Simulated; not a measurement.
# F4Cu2, PBE: a self-consistent calculation at fixed positions

Program: an electronic-structure code (development build), plane waves with its own PAW datasets. The cell is a known structure type with other elements put in, at an estimated volume. It was generated, and needn't be a real material.

## Input

Lengths are in Å, energies in eV and positions fractional. Keys for the starting density, mixing and convergence are left out.

```yaml
crystal:
  lattice:
    - [4.76993813, 0.0, 0.0]
    - [0.0, 4.76993813, 0.0]
    - [0.0, 0.0, 3.1633401]
  atoms:
    - { symbol: F, position: [0.30369, 0.30369, 0.0] }
    - { symbol: F, position: [0.19631, 0.80369, 0.5] }
    - { symbol: F, position: [0.69631, 0.69631, 0.0] }
    - { symbol: F, position: [0.80369, 0.19631, 0.5] }
    - { symbol: Cu, position: [0.0, 0.0, 0.0] }
    - { symbol: Cu, position: [0.5, 0.5, 0.5] }
kpoints:
  mp_grid: { grid: [4, 4, 6], shift: [0.0, 0.0, 0.0] }
magnetization:
  spin_polarized: false
scf:
  occupations: { method: fermi_dirac, width: 0.0117 }
  lower_state_search: "off"
hamiltonian:
  pseudopotentials: { kind: paw }
  xc: pbe
total_charge: 2
basis:
  ecutwfc: 420
```

## Result

- Free energy: -16490.1069 eV per cell, -2748.3512 eV per atom (its zero depends on the PAW datasets)
- Energy extrapolated to zero smearing: -16490.1060 eV per cell
- Valence electrons: 64
- k-points at the start of the run: 24
- Spin: not polarised

Electrons near each atom are the smooth valence density's integral over a sphere (radii in Å: F 0.96, Cu 1.40). The spheres may overlap, only waves up to 11 Å⁻¹ are summed, and the values aren't ionic charges.

| Atom | Electrons |
|---|---|
| F 1 | 6.51 |
| F 2 | 6.51 |
| F 3 | 6.51 |
| F 4 | 6.51 |
| Cu 5 | 18.07 |
| Cu 6 | 18.07 |

Long-wave Fourier components of the smooth valence density, as its integral over the cell times exp(-iG·r), in electrons:

| h k l | d, Å | Re | Im |
|---|---|---|---|
| 1 1 0 | 3.373 | 32.0 | 0.00 |
| 1 -1 0 | 3.373 | 32.0 | 0.00 |
| 0 1 1 | 2.636 | 20.2 | 0.00 |
| 0 1 -1 | 2.636 | 20.2 | 0.00 |
| 1 0 1 | 2.636 | 20.2 | 0.00 |
| 1 0 -1 | 2.636 | 20.2 | 0.00 |
| 0 2 0 | 2.385 | 11.1 | 0.00 |
| 2 0 0 | 2.385 | 11.1 | 0.00 |
| 1 1 1 | 2.307 | -15.9 | 0.00 |
| 1 1 -1 | 2.307 | -15.9 | 0.00 |
| 1 -1 1 | 2.307 | 15.9 | 0.00 |
| 1 -1 -1 | 2.307 | 15.9 | 0.00 |
| 1 2 0 | 2.133 | 9.83 | 0.00 |
| 1 -2 0 | 2.133 | -9.83 | 0.00 |

This state isn't known to be the ground state.
